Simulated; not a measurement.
# Bi2O2Br2ZnAgF3, PBE: a self-consistent calculation at fixed positions

Program: an electronic-structure code (development build), plane waves with its own PAW datasets. The cell is a stack of two films. It was generated, and needn't be a real material.

## Input

Lengths are in Å, energies in eV and positions fractional. Keys for the starting density, mixing and convergence are left out.

```yaml
crystal:
  lattice:
    - [3.923513, -0.0038, 0.009466]
    - [-0.0038, 3.921718, 0.012644]
    - [0.031345, 0.041868, 13.061087]
  atoms:
    - { symbol: Bi, position: [0.676864, 0.160708, 0.256323] }
    - { symbol: Bi, position: [0.151418, 0.705711, 0.068201] }
    - { symbol: O, position: [0.667541, 0.726797, 0.14488] }
    - { symbol: O, position: [0.21031, 0.219686, 0.151111] }
    - { symbol: Br, position: [0.715077, 0.252054, 0.56023] }
    - { symbol: Br, position: [0.166075, 0.750154, 0.374548] }
    - { symbol: Zn, position: [0.095094, 0.643468, 0.883168] }
    - { symbol: Ag, position: [0.555101, 0.129118, 0.732531] }
    - { symbol: F, position: [0.044142, 0.641041, 0.739788] }
    - { symbol: F, position: [0.556864, 0.636103, 0.889466] }
    - { symbol: F, position: [0.104719, 0.167423, 0.885236] }
kpoints:
  mp_grid: { grid: [5, 5, 2], shift: [0.5, 0.5, 0.0] }
magnetization:
  spin_polarized: false
scf:
  occupations: { method: fermi_dirac }
  lower_state_search: "off"
hamiltonian:
  pseudopotentials: { kind: paw }
  xc: pbe
basis:
  ecutwfc: 420
```

## Result

- Free energy: -44827.2709 eV per cell, -4075.2064 eV per atom (its zero depends on the PAW datasets)
- Energy extrapolated to zero smearing: -44827.2233 eV per cell
- Valence electrons: 108
- k-points at the start of the run: 26
- Spin: not polarised

Electrons near each atom are the smooth valence density's integral over a sphere (radii in Å: Bi 1.40, O 0.95, Br 1.40, Zn 1.40, Ag 1.40, F 0.96). The spheres may overlap, only waves up to 11 Å⁻¹ are summed, and the values aren't ionic charges.

| Atom | Electrons |
|---|---|
| Bi 1 | 12.59 |
| Bi 2 | 12.90 |
| O 3 | 5.69 |
| O 4 | 5.66 |
| Br 5 | 6.05 |
| Br 6 | 6.00 |
| Zn 7 | 12.43 |
| Ag 8 | 17.86 |
| F 9 | 6.68 |
| F 10 | 6.75 |
| F 11 | 6.73 |

Long-wave Fourier components of the smooth valence density, as its integral over the cell times exp(-iG·r), in electrons:

| h k l | d, Å | Re | Im |
|---|---|---|---|
| 0 0 1 | 13.061 | 25.2 | 10.3 |
| 0 0 2 | 6.530 | -23.6 | 1.66 |
| 0 0 3 | 4.354 | -10.5 | -4.27 |
| 1 0 0 | 3.924 | 0.29 | -2.90 |
| 0 1 0 | 3.922 | 2.10 | 2.01 |
| 0 1 1 | 3.763 | -7.04 | 13.1 |
| 1 0 1 | 3.763 | 12.2 | -16.2 |
| 1 0 -1 | 3.753 | 7.65 | -12.4 |
| 0 1 -1 | 3.749 | -9.72 | 18.2 |
| 0 1 2 | 3.372 | -19.2 | 10.9 |
| 1 0 2 | 3.370 | 20.3 | -5.25 |
| 1 0 -2 | 3.356 | 7.95 | -20.9 |
| 0 1 -2 | 3.353 | -6.22 | 22.6 |
| 0 0 4 | 3.265 | -5.44 | 4.55 |

This state isn't known to be the ground state.
